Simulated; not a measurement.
# Ga9Ru3Y3, r2SCAN +U: a self-consistent calculation at fixed positions

Program: an electronic-structure code (development build), plane waves with its own PAW datasets. The cell is a known structure type with other elements put in, at an estimated volume. It was generated, and needn't be a real material.

## Input

Lengths are in Å, energies in eV and positions fractional. Keys for the starting density, mixing and convergence are left out.

```yaml
crystal:
  lattice:
    - [6.356652, 0.0, 0.0]
    - [0.0, 6.356652, 0.0]
    - [0.0, 0.0, 6.356652]
  atoms:
    - { symbol: Ga, position: [0.5, 0.5, 0.5] }
    - { symbol: Ga, position: [0.2113, 0.2113, 0.2113] }
    - { symbol: Ga, position: [0.7887, 0.2113, 0.2113] }
    - { symbol: Ga, position: [0.7887, 0.7887, 0.2113] }
    - { symbol: Ga, position: [0.2113, 0.7887, 0.2113] }
    - { symbol: Ga, position: [0.2113, 0.7887, 0.7887] }
    - { symbol: Ga, position: [0.7887, 0.7887, 0.7887] }
    - { symbol: Ga, position: [0.7887, 0.2113, 0.7887] }
    - { symbol: Ga, position: [0.2113, 0.2113, 0.7887] }
    - { symbol: Ru, position: [0.5, 0.0, 0.0] }
    - { symbol: Ru, position: [0.0, 0.5, 0.0] }
    - { symbol: Ru, position: [0.0, 0.0, 0.5] }
    - { symbol: "Y", position: [0.0, 0.5, 0.5] }
    - { symbol: "Y", position: [0.5, 0.0, 0.5] }
    - { symbol: "Y", position: [0.5, 0.5, 0.0] }
kpoints:
  mp_grid: { grid: [3, 3, 3], shift: [0.0, 0.0, 0.0] }
magnetization:
  spin_polarized: false
scf:
  occupations: { method: fermi_dirac, width: 0.0204 }
  lower_state_search: "off"
hamiltonian:
  pseudopotentials: { kind: paw }
  xc: r2scan
  hubbard:
    projectors: all-electron-ortho-atomic
    sites: [{ species: Ru, l: d, u_eff: 2.35 }]
basis:
  ecutwfc: 500
```

## Result

- Free energy: -63366.7727 eV per cell, -4224.4515 eV per atom (its zero depends on the PAW datasets)
- Energy extrapolated to zero smearing: -63366.7632 eV per cell
- Valence electrons: 198
- k-points at the start of the run: 4
- Spin: not polarised

Electrons near each atom are the smooth valence density's integral over a sphere (radii in Å: Ga 1.40, Ru 1.40, Y 1.40). The spheres may overlap, only waves up to 11 Å⁻¹ are summed, and the values aren't ionic charges.

| Atom | Electrons |
|---|---|
| Ga 1 | 11.90 |
| Ga 2 | 12.27 |
| Ga 3 | 12.27 |
| Ga 4 | 12.27 |
| Ga 5 | 12.27 |
| Ga 6 | 12.27 |
| Ga 7 | 12.27 |
| Ga 8 | 12.27 |
| Ga 9 | 12.27 |
| Ru 10 | 15.37 |
| Ru 11 | 15.37 |
| Ru 12 | 15.37 |
| Y 13 | 8.94 |
| Y 14 | 8.94 |
| Y 15 | 8.94 |

Eigenvalues of the Hubbard occupation matrices (for one spin):

- Ru 10 4d: 0.70 0.71 0.71 0.81 0.86
- Ru 11 4d: 0.70 0.71 0.71 0.81 0.86
- Ru 12 4d: 0.70 0.71 0.71 0.81 0.86

Long-wave Fourier components of the smooth valence density, as its integral over the cell times exp(-iG·r), in electrons:

| h k l | d, Å | Re | Im |
|---|---|---|---|
| 0 0 1 | 6.357 | 16.1 | 0.00 |
| 0 1 0 | 6.357 | 16.1 | 0.00 |
| 1 0 0 | 6.357 | 16.1 | 0.00 |
| 0 1 1 | 4.495 | -4.55 | 0.00 |
| 0 1 -1 | 4.495 | -4.55 | 0.00 |
| 1 0 1 | 4.495 | -4.55 | 0.00 |
| 1 0 -1 | 4.495 | -4.55 | 0.00 |
| 1 1 0 | 4.495 | -4.55 | 0.00 |
| 1 -1 0 | 4.495 | -4.55 | 0.00 |
| 1 1 1 | 3.670 | -23.9 | 0.00 |
| 1 1 -1 | 3.670 | -23.9 | 0.00 |
| 1 -1 1 | 3.670 | -23.9 | 0.00 |
| 1 -1 -1 | 3.670 | -23.9 | 0.00 |
| 0 0 2 | 3.178 | -9.55 | 0.00 |

This state isn't known to be the ground state.
